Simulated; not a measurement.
# Ta2O5, PBE with spin-orbit coupling: a self-consistent calculation at fixed positions

Program: an electronic-structure code (development build), plane waves with its own PAW datasets. The cell is strained, with displaced atoms. It was generated, and needn't be a real material.

## Input

Lengths are in Å, energies in eV and positions fractional. Keys for the starting density, mixing and convergence are left out.

```yaml
crystal:
  lattice:
    - [2.58459926, 2.38123744, -0.01803564]
    - [2.5730075, -2.36834789, -0.0094316]
    - [1.83380029, 0.01469125, -5.50035285]
  atoms:
    - { symbol: Ta, position: [0.22769349, 0.23685377, 0.73579272] }
    - { symbol: Ta, position: [0.77808703, 0.7883328, 0.27281493] }
    - { symbol: O, position: [0.36194812, 0.01885803, 0.06884608] }
    - { symbol: O, position: [0.97082682, 0.64851581, 0.93919826] }
    - { symbol: O, position: [0.77348129, 0.41859807, 0.67337522] }
    - { symbol: O, position: [0.59522186, 0.23209313, 0.3246307] }
    - { symbol: O, position: [0.20189666, 0.79052822, 0.49693172] }
kpoints:
  mp_grid: { grid: [5, 5, 4], shift: [0.5, 0.5, 0.0] }
magnetization:
  noncollinear: true
  spin_orbit: true
scf:
  occupations: { method: fermi_dirac }
hamiltonian:
  pseudopotentials: { kind: paw_fr }
  xc: pbe
basis:
  ecutwfc: 420
```

## Result

- Free energy: -22747.2824 eV per cell, -3249.6118 eV per atom (its zero depends on the PAW datasets)
- Energy extrapolated to zero smearing: -22747.2811 eV per cell
- Valence electrons: 56
- k-points at the start of the run: 51
- Spin: spinor wavefunctions, with every site's spin moment under 0.01 μB

Electrons near each atom are the smooth valence density's integral over a sphere (radii in Å: Ta 1.40, O 0.95). The spheres may overlap, only waves up to 11 Å⁻¹ are summed, and the values aren't ionic charges.

| Atom | Electrons |
|---|---|
| Ta 1 | 11.97 |
| Ta 2 | 12.21 |
| O 3 | 5.78 |
| O 4 | 5.77 |
| O 5 | 5.99 |
| O 6 | 6.04 |
| O 7 | 5.84 |

Long-wave Fourier components of the smooth valence density, as its integral over the cell times exp(-iG·r), in electrons:

| h k l | d, Å | Re | Im |
|---|---|---|---|
| 0 0 1 | 5.490 | -2.67 | -0.35 |
| 1 0 0 | 3.411 | 2.06 | 0.04 |
| 0 1 0 | 3.399 | 1.79 | 0.66 |
| 1 0 1 | 3.247 | 11.3 | 5.11 |
| 0 1 1 | 3.227 | 11.7 | -6.91 |
| 0 0 2 | 2.745 | -6.09 | 0.44 |
| 1 0 -1 | 2.641 | -6.50 | -7.54 |
| 0 1 -1 | 2.641 | -5.98 | 8.35 |
| 1 1 1 | 2.557 | -2.26 | -0.88 |
| 1 1 0 | 2.442 | -7.85 | 0.92 |
| 1 0 2 | 2.424 | -1.26 | -6.91 |
| 0 1 2 | 2.412 | -1.48 | 8.27 |
| 1 -1 0 | 2.375 | -2.19 | -13.7 |
| 1 1 2 | 2.211 | -3.18 | -0.13 |

This state isn't known to be the ground state.
